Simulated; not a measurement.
# Si2NdIr2, a composed functional: a self-consistent calculation at fixed positions

Program: an electronic-structure code (development build), plane waves with its own PAW datasets. The cell is disordered. It was generated, and needn't be a real material.

## Input

Lengths are in Å, energies in eV and positions fractional. Keys for the starting density, mixing and convergence are left out.

```yaml
crystal:
  lattice:
    - [4.19767, -0.778437, 0.986901]
    - [1.008004, 4.138898, 0.005463]
    - [0.06217, -0.093158, 4.96906]
  atoms:
    - { symbol: Si, position: [0.247368, 0.678828, 0.670628] }
    - { symbol: Si, position: [0.18343, 0.167466, 0.856876] }
    - { symbol: Nd, position: [0.9573, 0.707596, 0.232931] }
    - { symbol: Ir, position: [0.711345, 0.43657, 0.782176] }
    - { symbol: Ir, position: [0.46531, 0.220688, 0.268578] }
kpoints:
  mp_grid: { grid: [4, 4, 4], shift: [0.5, 0.0, 0.5] }
magnetization:
  spin_polarized: false
scf:
  occupations: { method: fermi_dirac }
  lower_state_search: standard
hamiltonian:
  pseudopotentials: { kind: paw }
  xc: { exchange: r2scan, correlation: pbesol }
basis:
  ecutwfc: 500
```

## Result

- Free energy: -32560.4260 eV per cell, -6512.0852 eV per atom (its zero depends on the PAW datasets)
- Energy extrapolated to zero smearing: -32560.2590 eV per cell
- Valence electrons: 56
- k-points at the start of the run: 32
- Spin: not polarised

Electrons near each atom are the smooth valence density's integral over a sphere (radii in Å: Si 1.40, Nd 1.40, Ir 1.40). The spheres may overlap, only waves up to 11 Å⁻¹ are summed, and the values aren't ionic charges.

| Atom | Electrons |
|---|---|
| Si 1 | 3.91 |
| Si 2 | 3.85 |
| Nd 3 | 11.72 |
| Ir 4 | 16.20 |
| Ir 5 | 15.95 |

Long-wave Fourier components of the smooth valence density, as the integral over the cell of the density times exp(-iG·r), in electrons:

| h k l | d, Å | Re | Im |
|---|---|---|---|
| 0 0 1 | 4.823 | 2.62 | -6.07 |
| 0 1 0 | 4.252 | -11.8 | -8.67 |
| 1 0 0 | 4.246 | -5.88 | 8.15 |
| 1 0 1 | 3.655 | -6.97 | 4.13 |
| 0 1 -1 | 3.234 | -1.92 | 9.60 |
| 0 1 1 | 3.146 | -1.55 | -9.54 |
| 1 1 0 | 3.098 | -0.96 | 6.59 |
| 1 -1 0 | 2.919 | -1.11 | -25.3 |
| 1 0 -1 | 2.862 | 9.57 | 0.69 |
| 1 1 1 | 2.814 | 21.7 | 9.80 |
| 1 -1 1 | 2.731 | -5.62 | -3.33 |
| 1 1 -1 | 2.439 | -16.8 | -12.2 |
| 0 0 2 | 2.411 | -19.5 | 3.94 |
| 1 0 2 | 2.355 | 2.42 | -9.09 |

This state isn't known to be the ground state. Spin polarisation was switched off, and a magnetic state may lie much lower.
